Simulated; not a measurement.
# Bi2O4ILa, a composed functional: a self-consistent calculation at fixed positions

Program: an electronic-structure code (development build), plane waves with its own PAW datasets. The cell is a known structure type with other elements put in, at an estimated volume, with no exact symmetry. It was generated, and needn't be a real material.

## Input

Lengths are in Å, energies in eV and positions fractional. Keys for the starting density, mixing and convergence are left out.

```yaml
crystal:
  lattice:
    - [3.91794554, 0.03759867, 0.00059298]
    - [0.03759867, 3.8721829, -0.02303057]
    - [0.00144324, -0.05611459, 9.5562178]
  atoms:
    - { symbol: Bi, position: [0.500474, 0.516797, 0.73889] }
    - { symbol: Bi, position: [0.505695, 0.501003, 0.27244] }
    - { symbol: O, position: [0.506455, 0.997892, 0.85213] }
    - { symbol: O, position: [9.9e-05, 0.49663, 0.852234] }
    - { symbol: O, position: [0.483158, 0.003426, 0.133114] }
    - { symbol: O, position: [0.988192, 0.500145, 0.143129] }
    - { symbol: I, position: [0.003314, 0.999714, 0.503363] }
    - { symbol: La, position: [0.994853, 0.004708, 0.005397] }
kpoints:
  mp_grid: { grid: [5, 5, 2], shift: [0.0, 0.5, 0.5] }
magnetization:
  spin_polarized: false
scf:
  occupations: { method: gaussian, width: 0.0174 }
  lower_state_search: "off"
hamiltonian:
  pseudopotentials: { kind: paw }
  xc: { exchange: { slater: 0.23, b88: 0.77 }, correlation: lyp }
basis:
  ecutwfc: 420
```

## Result

- Free energy: -40588.0082 eV per cell, -5073.5010 eV per atom (its zero depends on the PAW datasets)
- Energy extrapolated to zero smearing: -40588.0082 eV per cell
- Valence electrons: 82
- k-points at the start of the run: 25
- Spin: not polarised

Electrons near each atom are the smooth valence density's integral over a sphere (radii in Å: Bi 1.40, O 0.95, I 1.40, La 1.40). The spheres may overlap, only waves up to 11 Å⁻¹ are summed, and the values aren't ionic charges.

| Atom | Electrons |
|---|---|
| Bi 1 | 12.79 |
| Bi 2 | 12.64 |
| O 3 | 5.72 |
| O 4 | 5.71 |
| O 5 | 5.70 |
| O 6 | 5.70 |
| I 7 | 15.15 |
| La 8 | 8.49 |

Long-wave Fourier components of the smooth valence density, as the integral over the cell of the density times exp(-iG·r), in electrons:

| h k l | d, Å | Re | Im |
|---|---|---|---|
| 0 0 1 | 9.556 | 5.51 | 0.59 |
| 0 0 2 | 4.778 | -5.90 | 0.20 |
| 1 0 0 | 3.917 | -1.33 | 0.35 |
| 0 1 0 | 3.871 | -1.31 | 0.78 |
| 1 0 1 | 3.625 | -4.38 | 0.13 |
| 1 0 -1 | 3.624 | -4.46 | 0.62 |
| 0 1 -1 | 3.603 | -3.02 | -0.58 |
| 0 1 1 | 3.574 | -4.90 | -0.11 |
| 0 0 3 | 3.185 | -17.8 | -1.90 |
| 1 0 2 | 3.030 | 28.9 | -2.11 |
| 1 0 -2 | 3.029 | 29.6 | 1.24 |
| 0 1 -2 | 3.026 | 30.3 | 0.92 |
| 0 1 2 | 2.991 | 30.0 | -2.77 |
| 1 1 0 | 2.781 | 10.2 | -1.89 |

This state isn't known to be the ground state.
